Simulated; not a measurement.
# Zn16Se15, r2SCAN: a self-consistent calculation at fixed positions

Program: an electronic-structure code (development build), plane waves with its own PAW datasets. The cell is a crystal's, with a point defect. It was generated, and needn't be a real material.

## Input

Lengths are in Å, energies in eV and positions fractional. Keys for the starting density, mixing and convergence are left out.

```yaml
crystal:
  lattice:
    - [-5.62969979, 5.62969979, 5.62969979]
    - [5.62969979, -5.62969979, 5.62969979]
    - [5.62969979, 5.62969979, -5.62969979]
  atoms:
    - { symbol: Zn, position: [0.0, 0.0, 0.0], spin: 0.25 }
    - { symbol: Zn, position: [0.0, 0.25, 0.75], spin: 0.25 }
    - { symbol: Zn, position: [0.0, 0.5, 0.5] }
    - { symbol: Zn, position: [0.0, 0.75, 0.25] }
    - { symbol: Zn, position: [0.25, 0.0, 0.75], spin: 0.25 }
    - { symbol: Zn, position: [0.25, 0.25, 0.5] }
    - { symbol: Zn, position: [0.25, 0.5, 0.25] }
    - { symbol: Zn, position: [0.25, 0.75, 0.0] }
    - { symbol: Zn, position: [0.5, 0.0, 0.5] }
    - { symbol: Zn, position: [0.5, 0.25, 0.25] }
    - { symbol: Zn, position: [0.5, 0.5, 0.0] }
    - { symbol: Zn, position: [0.5, 0.75, 0.75] }
    - { symbol: Zn, position: [0.75, 0.0, 0.25] }
    - { symbol: Zn, position: [0.75, 0.25, 0.0] }
    - { symbol: Zn, position: [0.75, 0.5, 0.75] }
    - { symbol: Zn, position: [0.75, 0.75, 0.5], spin: 0.25 }
    - { symbol: Se, position: [0.25, 0.25, 0.25] }
    - { symbol: Se, position: [0.25, 0.5, 0.0] }
    - { symbol: Se, position: [0.25, 0.75, 0.75] }
    - { symbol: Se, position: [0.25, 0.0, 0.5] }
    - { symbol: Se, position: [0.5, 0.25, 0.0] }
    - { symbol: Se, position: [0.5, 0.5, 0.75] }
    - { symbol: Se, position: [0.5, 0.75, 0.5] }
    - { symbol: Se, position: [0.5, 0.0, 0.25] }
    - { symbol: Se, position: [0.75, 0.25, 0.75] }
    - { symbol: Se, position: [0.75, 0.5, 0.5] }
    - { symbol: Se, position: [0.75, 0.75, 0.25] }
    - { symbol: Se, position: [0.75, 0.0, 0.0] }
    - { symbol: Se, position: [0.0, 0.25, 0.5] }
    - { symbol: Se, position: [0.0, 0.5, 0.25] }
    - { symbol: Se, position: [0.0, 0.75, 0.0] }
kpoints:
  mp_grid: { grid: [3, 3, 3], shift: [0.5, 0.5, 0.5] }
magnetization:
  spin_polarized: true
scf:
  occupations: { method: fermi_dirac, width: 0.024 }
hamiltonian:
  pseudopotentials: { kind: paw }
  xc: r2scan
basis:
  ecutwfc: 500
total_charge: 1
```

## Result

- Free energy: -135412.7903 eV per cell, -4368.1545 eV per atom (its zero depends on the PAW datasets)
- Energy extrapolated to zero smearing: -135412.7903 eV per cell
- Valence electrons: 431
- k-points at the start of the run: 4
- Spin: collinear

Electrons near each atom are the smooth valence density's integral over a sphere (radii in Å: Zn 1.40, Se 1.40). The spheres may overlap, only waves up to 11 Å⁻¹ are summed, and the values aren't ionic charges. The spin moments are the program's own, from other spheres that don't overlap.

| Atom | Electrons | Spin moment, μB |
|---|---|---|
| Zn 1 | 11.10 | 0.03 |
| Zn 2 | 11.10 | 0.03 |
| Zn 3 | 11.30 | 0.00 |
| Zn 4 | 11.30 | 0.00 |
| Zn 5 | 11.10 | 0.03 |
| Zn 6 | 11.30 | 0.00 |
| Zn 7 | 11.30 | 0.00 |
| Zn 8 | 11.30 | 0.00 |
| Zn 9 | 11.30 | 0.00 |
| Zn 10 | 11.30 | 0.00 |
| Zn 11 | 11.30 | 0.00 |
| Zn 12 | 11.30 | 0.00 |
| Zn 13 | 11.30 | 0.00 |
| Zn 14 | 11.30 | 0.00 |
| Zn 15 | 11.30 | 0.00 |
| Zn 16 | 11.10 | 0.03 |
| Se 17 | 15.17 | 0.01 |
| Se 18 | 15.17 | 0.01 |
| Se 19 | 15.17 | 0.01 |
| Se 20 | 15.17 | 0.01 |
| Se 21 | 15.17 | 0.01 |
| Se 22 | 15.18 | 0.01 |
| Se 23 | 15.17 | 0.01 |
| Se 24 | 15.18 | 0.01 |
| Se 25 | 15.17 | 0.01 |
| Se 26 | 15.17 | 0.01 |
| Se 27 | 15.17 | 0.01 |
| Se 28 | 15.17 | 0.01 |
| Se 29 | 15.17 | 0.01 |
| Se 30 | 15.18 | 0.01 |
| Se 31 | 15.17 | 0.01 |

Long-wave Fourier components of the smooth valence density, as its integral over the cell times exp(-iG·r), in electrons:

| h k l | d, Å | Re | Im |
|---|---|---|---|
| 1 0 -1 | 7.962 | 0.00 | 15.1 |
| 1 -1 0 | 7.962 | -15.1 | 0.00 |
| 0 0 1 | 7.962 | 0.00 | -15.1 |
| 0 1 0 | 7.962 | -15.1 | 0.00 |
| 0 1 -1 | 7.962 | 0.00 | 15.1 |
| 1 0 0 | 7.962 | -15.1 | 0.00 |
| 1 -1 -1 | 5.630 | 0.00 | 14.2 |
| 1 1 -1 | 5.630 | 0.00 | 14.2 |
| 1 -1 1 | 5.630 | 0.00 | -14.2 |
| 2 0 -1 | 4.597 | -0.04 | 13.5 |
| 2 -1 0 | 4.597 | -13.5 | -0.04 |
| 2 -1 -1 | 4.597 | -0.04 | 13.5 |
| 0 1 1 | 4.597 | -0.04 | -13.5 |
| 0 1 -2 | 4.597 | 13.5 | -0.04 |

This state isn't known to be the ground state.
